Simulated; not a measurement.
# NaRhRb2F6, a composed functional: a self-consistent calculation at fixed positions

Program: an electronic-structure code (development build), plane waves with its own PAW datasets. The cell is strained, with displaced atoms. It was generated, and needn't be a real material.

## Input

Lengths are in Å, energies in eV and positions fractional. Keys for the starting density, mixing and convergence are left out.

```yaml
crystal:
  lattice:
    - [-0.090972, 4.251732, 4.194513]
    - [4.163161, -0.083811, 4.187352]
    - [4.127564, 4.208975, -0.048215]
  atoms:
    - { symbol: Na, position: [0.480788, 0.507495, 0.49594] }
    - { symbol: Rh, position: [0.062324, 0.987772, 0.953383] }
    - { symbol: Rb, position: [0.28595, 0.203237, 0.267337] }
    - { symbol: Rb, position: [0.720326, 0.790042, 0.754834] }
    - { symbol: F, position: [0.754958, 0.169533, 0.231955] }
    - { symbol: F, position: [0.187585, 0.80374, 0.212609] }
    - { symbol: F, position: [0.287341, 0.741077, 0.743949] }
    - { symbol: F, position: [0.788356, 0.283874, 0.729081] }
    - { symbol: F, position: [0.240442, 0.210896, 0.733198] }
    - { symbol: F, position: [0.703134, 0.768636, 0.230606] }
kpoints:
  mp_grid: { grid: [4, 4, 4], shift: [0.0, 0.5, 0.0] }
magnetization:
  spin_polarized: false
scf:
  occupations: { method: cold, width: 0.0116 }
  lower_state_search: "off"
hamiltonian:
  pseudopotentials: { kind: paw }
  xc: { exchange: b88, correlation: pbe }
basis:
  ecutwfc: 420
```

## Result

- Free energy: -19330.0993 eV per cell, -1933.0099 eV per atom (its zero depends on the PAW datasets)
- Energy extrapolated to zero smearing: -19330.0993 eV per cell
- Valence electrons: 86
- k-points at the start of the run: 32
- Spin: not polarised

Electrons near each atom are the smooth valence density's integral over a sphere (radii in Å: Na 1.40, Rh 1.40, Rb 1.40, F 0.96). The spheres may overlap, only waves up to 11 Å⁻¹ are summed, and the values aren't ionic charges.

| Atom | Electrons |
|---|---|
| Na 1 | 8.61 |
| Rh 2 | 17.77 |
| Rb 3 | 7.52 |
| Rb 4 | 7.50 |
| F 5 | 6.71 |
| F 6 | 6.92 |
| F 7 | 6.77 |
| F 8 | 6.69 |
| F 9 | 6.91 |
| F 10 | 6.70 |

Long-wave Fourier components of the smooth valence density, as its integral over the cell times exp(-iG·r), in electrons:

| h k l | d, Å | Re | Im |
|---|---|---|---|
| 1 0 0 | 4.934 | 3.62 | -5.62 |
| 0 1 0 | 4.921 | 15.4 | 2.25 |
| 0 0 1 | 4.867 | 6.21 | 3.92 |
| 1 1 1 | 4.793 | 14.7 | 0.45 |
| 1 0 1 | 4.271 | 22.0 | 0.73 |
| 1 1 0 | 4.215 | 19.6 | -7.23 |
| 0 1 1 | 4.189 | 21.5 | 1.87 |
| 1 -1 0 | 3.037 | 14.4 | -1.86 |
| 0 1 -1 | 3.015 | 15.0 | 5.56 |
| 1 0 -1 | 2.991 | 11.8 | -5.25 |
| 2 1 1 | 2.985 | 15.6 | -8.71 |
| 1 2 1 | 2.951 | 17.3 | -11.3 |
| 1 1 2 | 2.947 | 14.7 | 2.79 |
| 1 -1 1 | 2.593 | -0.10 | -4.25 |

This state isn't known to be the ground state.
